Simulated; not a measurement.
# Si4O8, a composed functional: a self-consistent calculation at fixed positions

Program: an electronic-structure code (development build), plane waves with its own PAW datasets. The cell matches entry 9006292 of the Crystallography Open Database, at 1.042 times its volume per atom.

## Input

Lengths are in Å, energies in eV and positions fractional. Keys for the starting density, mixing and convergence are left out.

```yaml
crystal:
  lattice:
    - [5.62796284, 4.0037751, 0.0]
    - [5.62796284, -4.0037751, 0.0]
    - [1.91174951, 0.0, -4.66935601]
  atoms:
    - { symbol: Si, position: [0.25434, 0.03698, 0.16961] }
    - { symbol: Si, position: [0.96302, 0.74566, 0.33039] }
    - { symbol: Si, position: [0.74566, 0.96302, 0.83039] }
    - { symbol: Si, position: [0.03698, 0.25434, 0.66961] }
    - { symbol: O, position: [0.81716, 0.18284, 0.75] }
    - { symbol: O, position: [0.18284, 0.81716, 0.25] }
    - { symbol: O, position: [0.77721, 0.89157, 0.53466] }
    - { symbol: O, position: [0.10843, 0.22279, 0.96534] }
    - { symbol: O, position: [0.22279, 0.10843, 0.46534] }
    - { symbol: O, position: [0.89157, 0.77721, 0.03466] }
    - { symbol: O, position: [1.0e-05, 0.50001, 0.5] }
    - { symbol: O, position: [0.49999, 0.99999, 0.0] }
kpoints:
  mp_grid: { grid: [3, 3, 4], shift: [0.0, 0.0, 0.0] }
magnetization:
  spin_polarized: false
scf:
  occupations: { method: fermi_dirac, width: 0.1062 }
  lower_state_search: "off"
hamiltonian:
  pseudopotentials: { kind: paw }
  xc: { exchange: { slater: 0.43, pbe: 0.57 }, correlation: lyp }
basis:
  ecutwfc: 420
```

## Result

- Free energy: -6965.6614 eV per cell, -580.4718 eV per atom (its zero depends on the PAW datasets)
- Energy extrapolated to zero smearing: -6965.6614 eV per cell
- Valence electrons: 64
- k-points at the start of the run: 14
- Spin: not polarised

Electrons near each atom are the smooth valence density's integral over a sphere (radii in Å: Si 1.40, O 0.95). The spheres may overlap, only waves up to 11 Å⁻¹ are summed, and the values aren't ionic charges.

| Atom | Electrons |
|---|---|
| Si 1 | 6.93 |
| Si 2 | 6.93 |
| Si 3 | 6.93 |
| Si 4 | 6.93 |
| O 5 | 5.92 |
| O 6 | 5.92 |
| O 7 | 5.92 |
| O 8 | 5.92 |
| O 9 | 5.92 |
| O 10 | 5.92 |
| O 11 | 5.95 |
| O 12 | 5.95 |

Long-wave Fourier components of the smooth valence density, as its integral over the cell times exp(-iG·r), in electrons:

| h k l | d, Å | Re | Im |
|---|---|---|---|
| 0 1 0 | 6.348 | 20.6 | 0.00 |
| 1 0 0 | 6.348 | 20.6 | 0.00 |
| 1 1 0 | 5.208 | -13.1 | 0.00 |
| 0 1 1 | 4.260 | 18.8 | 0.00 |
| 1 0 1 | 4.260 | -18.8 | 0.00 |
| 1 -1 0 | 4.004 | -0.34 | 0.00 |
| 0 1 -1 | 3.405 | -6.07 | 0.00 |
| 1 0 -1 | 3.405 | 6.07 | 0.00 |
| 1 2 1 | 3.200 | -3.86 | 0.00 |
| 2 1 1 | 3.200 | 3.86 | 0.00 |
| 1 2 0 | 3.186 | -16.6 | 0.00 |
| 2 1 0 | 3.186 | -16.6 | 0.00 |
| 0 2 0 | 3.174 | -3.91 | 0.00 |
| 2 0 0 | 3.174 | -3.91 | 0.00 |

This state isn't known to be the ground state.
